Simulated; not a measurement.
# PbTiO3, r2SCAN: a self-consistent calculation at fixed positions

Program: an electronic-structure code (development build), plane waves with its own PAW datasets. The cell matches entry 2107528 of the Crystallography Open Database, at 1.002 times its volume per atom.

## Input

Lengths are in Å, energies in eV and positions fractional. Keys for the starting density, mixing and convergence are left out.

```yaml
crystal:
  lattice:
    - [3.95248922, 0.0, 0.0]
    - [0.0, 3.95248922, 0.0]
    - [0.0, 0.0, 4.01832569]
  atoms:
    - { symbol: Pb, position: [0.0, 0.0, 0.0] }
    - { symbol: Ti, position: [0.5, 0.5, 0.523] }
    - { symbol: O, position: [0.5, 0.5, 0.061] }
    - { symbol: O, position: [0.5, 0.0, 0.563] }
    - { symbol: O, position: [0.0, 0.5, 0.563] }
kpoints:
  mp_grid: { grid: [5, 5, 5], shift: [0.0, 0.0, 0.5] }
magnetization:
  spin_polarized: false
scf:
  occupations: { method: gaussian, width: 0.094 }
  lower_state_search: "off"
hamiltonian:
  pseudopotentials: { kind: paw }
  xc: r2scan
basis:
  ecutwfc: 500
```

## Result

- Free energy: -16135.8068 eV per cell, -3227.1614 eV per atom (its zero depends on the PAW datasets)
- Energy extrapolated to zero smearing: -16135.8068 eV per cell
- Valence electrons: 44
- k-points at the start of the run: 18
- Spin: not polarised

Electrons near each atom are the smooth valence density's integral over a sphere (radii in Å: Pb 1.40, Ti 1.40, O 0.95). The spheres may overlap, only waves up to 11 Å⁻¹ are summed, and the values aren't ionic charges.

| Atom | Electrons |
|---|---|
| Pb 1 | 11.77 |
| Ti 2 | 11.79 |
| O 3 | 5.72 |
| O 4 | 5.73 |
| O 5 | 5.73 |

Long-wave Fourier components of the smooth valence density, as its integral over the cell times exp(-iG·r), in electrons:

| h k l | d, Å | Re | Im |
|---|---|---|---|
| 0 0 1 | 4.018 | -3.84 | 3.25 |
| 0 1 0 | 3.953 | -4.34 | 0.00 |
| 1 0 0 | 3.953 | -4.34 | 0.00 |
| 0 1 1 | 2.818 | 9.66 | 0.65 |
| 0 1 -1 | 2.818 | 9.66 | -0.65 |
| 1 0 1 | 2.818 | 9.66 | 0.65 |
| 1 0 -1 | 2.818 | 9.66 | -0.65 |
| 1 1 0 | 2.795 | 9.31 | 0.00 |
| 1 -1 0 | 2.795 | 9.31 | 0.00 |
| 1 1 1 | 2.294 | 9.87 | -3.38 |
| 1 1 -1 | 2.294 | 9.87 | 3.38 |
| 1 -1 1 | 2.294 | 9.87 | -3.38 |
| 1 -1 -1 | 2.294 | 9.87 | 3.38 |
| 0 0 2 | 2.009 | 15.4 | -7.90 |

This state isn't known to be the ground state.
